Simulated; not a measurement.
# Ta2O5, HSE06: a self-consistent calculation at fixed positions

Program: an electronic-structure code (development build), plane waves with its own PAW datasets. The cell is strained, with displaced atoms. It was generated, and needn't be a real material.

## Input

Lengths are in Å, energies in eV and positions fractional. Keys for the starting density, mixing and convergence are left out.

```yaml
crystal:
  lattice:
    - [2.60921567, 2.40301411, 0.02172719]
    - [2.62632395, -2.42203779, 0.05864974]
    - [1.7463019, 0.03703533, -5.67624382]
  atoms:
    - { symbol: Ta, position: [0.21726755, 0.21313957, 0.73016941] }
    - { symbol: Ta, position: [0.79157567, 0.78624965, 0.26773948] }
    - { symbol: O, position: [0.35987636, 0.02297483, 0.06743428] }
    - { symbol: O, position: [0.9764123, 0.65179209, 0.93711723] }
    - { symbol: O, position: [0.76279366, 0.40040944, 0.68258235] }
    - { symbol: O, position: [0.59355239, 0.23717656, 0.31566964] }
    - { symbol: O, position: [0.20247817, 0.79799938, 0.49853999] }
kpoints:
  mp_grid: { grid: [4, 4, 2], shift: [0, 0, 0] }
magnetization:
  spin_polarized: false
scf:
  occupations: { method: fermi_dirac }
hamiltonian:
  pseudopotentials: { kind: paw }
  xc: hse06
basis:
  ecutwfc: 420
```

## Result

The hybrid ran on the mesh above. Its free energy and density were then corrected to a 5×5×3 mesh, by adding the change that a PBE run showed between the two meshes.

- Free energy: -22703.0403 eV per cell, -3243.2915 eV per atom (its zero depends on the PAW datasets)
- Valence electrons: 56
- k-points at the start of the run: 20
- Spin: not polarised

Electrons near each atom are the smooth valence density's integral over a sphere (radii in Å: Ta 1.40, O 0.95). The spheres may overlap, only waves up to 11 Å⁻¹ are summed, and the values aren't ionic charges.

| Atom | Electrons |
|---|---|
| Ta 1 | 11.60 |
| Ta 2 | 11.65 |
| O 3 | 5.75 |
| O 4 | 5.76 |
| O 5 | 5.98 |
| O 6 | 5.96 |
| O 7 | 5.80 |

Long-wave Fourier components of the smooth valence density, as its integral over the cell times exp(-iG·r), in electrons:

| h k l | d, Å | Re | Im |
|---|---|---|---|
| 0 0 1 | 5.702 | -2.12 | -0.25 |
| 0 1 0 | 3.501 | 3.26 | 0.24 |
| 1 0 0 | 3.462 | 2.87 | -0.23 |
| 1 0 1 | 3.268 | 10.8 | 5.57 |
| 0 1 1 | 3.262 | 11.2 | -5.28 |
| 0 0 2 | 2.851 | -7.08 | -0.31 |
| 0 1 -1 | 2.765 | -6.76 | 7.70 |
| 1 0 -1 | 2.724 | -6.56 | -7.02 |
| 1 1 1 | 2.582 | -1.19 | 0.36 |
| 1 1 0 | 2.514 | -6.70 | 0.50 |
| 1 0 2 | 2.460 | -1.68 | -7.51 |
| 0 1 2 | 2.441 | -2.14 | 7.95 |
| 1 -1 0 | 2.412 | -2.13 | -15.0 |
| 1 -1 1 | 2.234 | 0.49 | -1.43 |

This state isn't known to be the ground state.
